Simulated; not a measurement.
# O8H2Ni2, r2SCAN: a self-consistent calculation at fixed positions

Program: an electronic-structure code (development build), plane waves with its own PAW datasets. The cell is a known structure type with other elements put in, then strained and with its atoms displaced. It was generated, and needn't be a real material.

## Input

Lengths are in Å, energies in eV and positions fractional. Keys for the starting density, mixing and convergence are left out.

```yaml
crystal:
  lattice:
    - [4.37274, 0.040898, -0.051201]
    - [0.050323, 5.304917, -0.024038]
    - [-0.055469, -0.020861, 4.662022]
  atoms:
    - { symbol: O, position: [0.265686, 0.383707, 0.308343] }
    - { symbol: O, position: [0.757429, 0.391088, 0.208937] }
    - { symbol: O, position: [0.747552, 0.623957, 0.692875] }
    - { symbol: O, position: [0.283301, 0.618951, 0.792292] }
    - { symbol: O, position: [0.192834, 0.100895, 0.970878] }
    - { symbol: O, position: [0.787729, 0.119936, 0.557301] }
    - { symbol: O, position: [0.776766, 0.879101, 0.043297] }
    - { symbol: O, position: [0.197452, 0.892507, 0.477331] }
    - { symbol: H, position: [0.991778, 0.18662, 0.24149] }
    - { symbol: H, position: [0.998153, 0.825346, 0.742942] }
    - { symbol: Ni, position: [0.507585, 0.672392, 0.237496] }
    - { symbol: Ni, position: [0.500467, 0.351414, 0.741172] }
kpoints:
  mp_grid: { grid: [4, 4, 4], shift: [0.0, 0.0, 0.5] }
magnetization:
  spin_polarized: false
scf:
  occupations: { method: cold, width: 0.0925 }
  lower_state_search: "off"
hamiltonian:
  pseudopotentials: { kind: paw }
  xc: r2scan
basis:
  ecutwfc: 500
```

## Result

- Free energy: -16239.6783 eV per cell, -1353.3065 eV per atom (its zero depends on the PAW datasets)
- Energy extrapolated to zero smearing: -16239.6771 eV per cell
- Valence electrons: 86
- k-points at the start of the run: 32
- Spin: not polarised

Electrons near each atom are the smooth valence density's integral over a sphere (radii in Å: O 0.95, H 0.66, Ni 1.38). The spheres may overlap, only waves up to 11 Å⁻¹ are summed, and the values aren't ionic charges.

| Atom | Electrons |
|---|---|
| O 1 | 5.37 |
| O 2 | 5.41 |
| O 3 | 5.40 |
| O 4 | 5.48 |
| O 5 | 5.28 |
| O 6 | 5.32 |
| O 7 | 5.34 |
| O 8 | 5.30 |
| H 9 | 0.42 |
| H 10 | 0.40 |
| Ni 11 | 17.97 |
| Ni 12 | 18.27 |

Long-wave Fourier components of the smooth valence density, as its integral over the cell times exp(-iG·r), in electrons:

| h k l | d, Å | Re | Im |
|---|---|---|---|
| 0 1 0 | 5.304 | -16.0 | 1.88 |
| 0 0 1 | 4.661 | -0.54 | 0.67 |
| 1 0 0 | 4.371 | -25.1 | 1.34 |
| 0 1 -1 | 3.516 | -13.4 | 3.09 |
| 0 1 1 | 3.486 | 14.7 | 1.12 |
| 1 1 0 | 3.405 | 19.3 | -2.68 |
| 1 -1 0 | 3.343 | 20.7 | 1.12 |
| 1 0 -1 | 3.226 | -1.14 | 0.84 |
| 1 0 1 | 3.152 | 0.19 | -0.24 |
| 1 1 -1 | 2.781 | 15.2 | -6.28 |
| 1 -1 -1 | 2.733 | -13.7 | 1.46 |
| 1 1 1 | 2.719 | -27.8 | 1.35 |
| 1 -1 1 | 2.700 | 26.3 | 3.12 |
| 0 2 0 | 2.652 | -7.12 | 1.66 |

This state isn't known to be the ground state.
